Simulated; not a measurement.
# Sb11Ir4, a composed functional: a self-consistent calculation at fixed positions

Program: an electronic-structure code (development build), plane waves with its own PAW datasets. The cell is a crystal's, with a point defect. It was generated, and needn't be a real material.

## Input

Lengths are in Å, energies in eV and positions fractional. Keys for the starting density, mixing and convergence are left out.

```yaml
crystal:
  lattice:
    - [-4.73522, 4.613166, 4.601136]
    - [4.60103, -4.699651, 4.553431]
    - [4.749667, 4.714098, -4.687621]
  atoms:
    - { symbol: Sb, position: [0.485575, 0.152018, 0.279131] }
    - { symbol: Sb, position: [0.755588, 0.135939, 0.676183] }
    - { symbol: Sb, position: [0.21567, 0.848755, 0.371477] }
    - { symbol: Sb, position: [0.348524, 0.514969, 0.169806] }
    - { symbol: Sb, position: [0.624799, 0.795699, 0.128259] }
    - { symbol: Sb, position: [0.673201, 0.476197, 0.851402] }
    - { symbol: Sb, position: [0.345077, 0.156852, 0.842966] }
    - { symbol: Sb, position: [0.153026, 0.332352, 0.499419] }
    - { symbol: Sb, position: [0.173648, 0.649631, 0.835073] }
    - { symbol: Sb, position: [0.840574, 0.631199, 0.476433] }
    - { symbol: Sb, position: [0.876911, 0.349308, 0.225404] }
    - { symbol: Ir, position: [0.486168, 0.460301, 0.509643] }
    - { symbol: Ir, position: [0.031976, 0.066388, 0.561468] }
    - { symbol: Ir, position: [0.477309, 0.998281, 0.994237] }
    - { symbol: Ir, position: [0.015853, 0.513105, 0.991599] }
kpoints:
  mp_grid: { grid: [3, 3, 3], shift: [0.0, 0.0, 0.5] }
magnetization:
  spin_polarized: false
scf:
  occupations: { method: fermi_dirac, width: 0.02 }
  lower_state_search: "off"
hamiltonian:
  pseudopotentials: { kind: paw }
  xc: { exchange: rpw86, correlation: pbe }
basis:
  ecutwfc: 420
```

## Result

- Free energy: -119925.9719 eV per cell, -7995.0648 eV per atom (its zero depends on the PAW datasets)
- Energy extrapolated to zero smearing: -119925.9655 eV per cell
- Valence electrons: 233
- k-points at the start of the run: 14
- Spin: not polarised

Electrons near each atom are the smooth valence density's integral over a sphere (radii in Å: Sb 1.40, Ir 1.40). The spheres may overlap, only waves up to 11 Å⁻¹ are summed, and the values aren't ionic charges.

| Atom | Electrons |
|---|---|
| Sb 1 | 13.51 |
| Sb 2 | 13.04 |
| Sb 3 | 13.00 |
| Sb 4 | 13.19 |
| Sb 5 | 13.16 |
| Sb 6 | 13.29 |
| Sb 7 | 13.50 |
| Sb 8 | 13.56 |
| Sb 9 | 13.45 |
| Sb 10 | 13.13 |
| Sb 11 | 13.24 |
| Ir 12 | 16.05 |
| Ir 13 | 16.17 |
| Ir 14 | 16.65 |
| Ir 15 | 16.38 |

Long-wave Fourier components of the smooth valence density, as the integral over the cell of the density times exp(-iG·r), in electrons:

| h k l | d, Å | Re | Im |
|---|---|---|---|
| 1 0 -1 | 6.636 | -23.1 | -12.2 |
| 0 0 1 | 6.611 | -3.23 | -5.70 |
| 0 1 -1 | 6.593 | -17.0 | 12.1 |
| 1 -1 0 | 6.593 | -20.2 | -11.3 |
| 1 0 0 | 6.471 | -10.3 | -11.7 |
| 0 1 0 | 6.446 | -22.7 | -19.1 |
| 1 -1 -1 | 4.674 | -55.1 | -3.43 |
| 1 -1 1 | 4.663 | -37.6 | 10.4 |
| 1 1 -1 | 4.575 | -31.1 | -9.36 |
| 1 0 -2 | 3.855 | -9.48 | -6.40 |
| 0 1 -2 | 3.843 | -3.33 | 20.6 |
| 1 1 -2 | 3.823 | -30.3 | -1.38 |
| 2 -1 -1 | 3.823 | -6.30 | 2.32 |
| 1 -2 1 | 3.799 | 4.46 | -9.90 |

This state isn't known to be the ground state.
